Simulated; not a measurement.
# Hf2W4, PBEsol: a self-consistent calculation at fixed positions

Program: an electronic-structure code (development build), plane waves with its own PAW datasets. The cell is strained, with displaced atoms. It was generated, and needn't be a real material.

## Input

Lengths are in Å, energies in eV and positions fractional. Keys for the starting density, mixing and convergence are left out.

```yaml
crystal:
  lattice:
    - [0.00263, 3.670035, 3.655168]
    - [3.669074, -0.001139, 3.658937]
    - [3.662897, 3.667627, 0.005038]
  atoms:
    - { symbol: Hf, position: [0.004633, 0.003165, 0.005089] }
    - { symbol: Hf, position: [0.255259, 0.26115, 0.247717] }
    - { symbol: W, position: [0.624368, 0.639121, 0.633091] }
    - { symbol: W, position: [0.120405, 0.609755, 0.616874] }
    - { symbol: W, position: [0.630302, 0.628007, 0.131285] }
    - { symbol: W, position: [0.621489, 0.1358, 0.624098] }
kpoints:
  mp_grid: { grid: [4, 4, 4], shift: [0.0, 0.0, 0.0] }
magnetization:
  spin_polarized: false
scf:
  occupations: { method: cold, width: 0.0102 }
  lower_state_search: "off"
hamiltonian:
  pseudopotentials: { kind: paw }
  xc: pbesol
basis:
  ecutwfc: 420
```

## Result

- Free energy: -72222.2968 eV per cell, -12037.0495 eV per atom (its zero depends on the PAW datasets)
- Energy extrapolated to zero smearing: -72222.2968 eV per cell
- Valence electrons: 108
- k-points at the start of the run: 36
- Spin: not polarised

Electrons near each atom are the smooth valence density's integral over a sphere (radii in Å: Hf 1.40, W 1.40). The spheres may overlap, only waves up to 11 Å⁻¹ are summed, and the values aren't ionic charges.

| Atom | Electrons |
|---|---|
| Hf 1 | 24.17 |
| Hf 2 | 24.17 |
| W 3 | 13.08 |
| W 4 | 13.08 |
| W 5 | 13.05 |
| W 6 | 13.05 |

Long-wave Fourier components of the smooth valence density, as its integral over the cell times exp(-iG·r), in electrons:

| h k l | d, Å | Re | Im |
|---|---|---|---|
| 0 1 0 | 4.234 | 4.92 | -7.56 |
| 1 1 1 | 4.232 | 9.88 | 3.77 |
| 1 0 0 | 4.228 | 6.30 | -7.09 |
| 0 0 1 | 4.224 | 6.72 | -7.74 |
| 1 0 1 | 3.669 | -0.27 | -0.87 |
| 0 1 1 | 3.665 | 1.17 | 0.22 |
| 1 1 0 | 3.655 | -1.88 | 1.02 |
| 1 -1 0 | 2.594 | 31.3 | 0.74 |
| 1 1 2 | 2.592 | 31.1 | 0.19 |
| 1 2 1 | 2.591 | 30.9 | -1.03 |
| 2 1 1 | 2.590 | 31.2 | -4.88 |
| 0 1 -1 | 2.589 | 31.2 | -0.76 |
| 1 0 -1 | 2.585 | 31.2 | -0.19 |
| 1 -1 1 | 2.212 | 20.8 | -20.7 |

This state isn't known to be the ground state.
